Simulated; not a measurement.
# KF3Cr, a composed functional: a self-consistent calculation at fixed positions

Program: an electronic-structure code (development build), plane waves with its own PAW datasets. The cell is a known structure type with other elements put in, at an estimated volume. It was generated, and needn't be a real material.

## Input

Lengths are in Å, energies in eV and positions fractional. Keys for the starting density, mixing and convergence are left out.

```yaml
crystal:
  lattice:
    - [4.099439, 0.0, 0.0]
    - [0.0, 4.099439, 0.0]
    - [0.0, 0.0, 4.099439]
  atoms:
    - { symbol: K, position: [0.0, 0.0, 0.0] }
    - { symbol: F, position: [0.0, 0.5, 0.5] }
    - { symbol: F, position: [0.5, 0.0, 0.5] }
    - { symbol: F, position: [0.5, 0.5, 0.0] }
    - { symbol: Cr, position: [0.5, 0.5, 0.5], spin: 3.0 }
kpoints:
  mp_grid: { grid: [5, 5, 5], shift: [0, 0, 0] }
magnetization:
  spin_polarized: true
scf:
  occupations: { method: cold, width: 0.2016 }
hamiltonian:
  pseudopotentials: { kind: paw }
  xc: { exchange: pbesol, correlation: pbesol, exx: { coeff: 0.259 } }
basis:
  ecutwfc: 420
```

## Result

- Free energy: -7293.8480 eV per cell, -1458.7696 eV per atom (its zero depends on the PAW datasets)
- Energy extrapolated to zero smearing: -7293.8480 eV per cell
- Valence electrons: 44
- k-points at the start of the run: 10
- Spin: collinear
- Total spin moment of the cell: about 4.0 μB

Electrons near each atom are the smooth valence density's integral over a sphere (radii in Å: K 1.40, F 0.96, Cr 1.40). The spheres may overlap, only waves up to 11 Å⁻¹ are summed, and the values aren't ionic charges. The spin moments are the program's own, from other spheres that don't overlap.

| Atom | Electrons | Spin moment, μB |
|---|---|---|
| K 1 | 7.82 | 0.00 |
| F 2 | 6.78 | 0.06 |
| F 3 | 6.78 | 0.06 |
| F 4 | 6.76 | 0.01 |
| Cr 5 | 13.45 | 3.21 |

Long-wave Fourier components of the smooth valence density, as its integral over the cell times exp(-iG·r), in electrons:

| h k l | d, Å | Re | Im |
|---|---|---|---|
| 0 0 1 | 4.099 | -10.9 | 0.00 |
| 0 1 0 | 4.099 | -10.8 | 0.00 |
| 1 0 0 | 4.099 | -10.8 | 0.00 |
| 0 1 1 | 2.899 | 8.67 | 0.00 |
| 0 1 -1 | 2.899 | 8.67 | 0.00 |
| 1 0 1 | 2.899 | 8.67 | 0.00 |
| 1 0 -1 | 2.899 | 8.67 | 0.00 |
| 1 1 0 | 2.899 | 8.56 | 0.00 |
| 1 -1 0 | 2.899 | 8.56 | 0.00 |
| 1 1 1 | 2.367 | 10.1 | 0.00 |
| 1 1 -1 | 2.367 | 10.1 | 0.00 |
| 1 -1 1 | 2.367 | 10.1 | 0.00 |
| 1 -1 -1 | 2.367 | 10.1 | 0.00 |
| 0 0 2 | 2.050 | 22.5 | 0.00 |

This state isn't known to be the ground state.
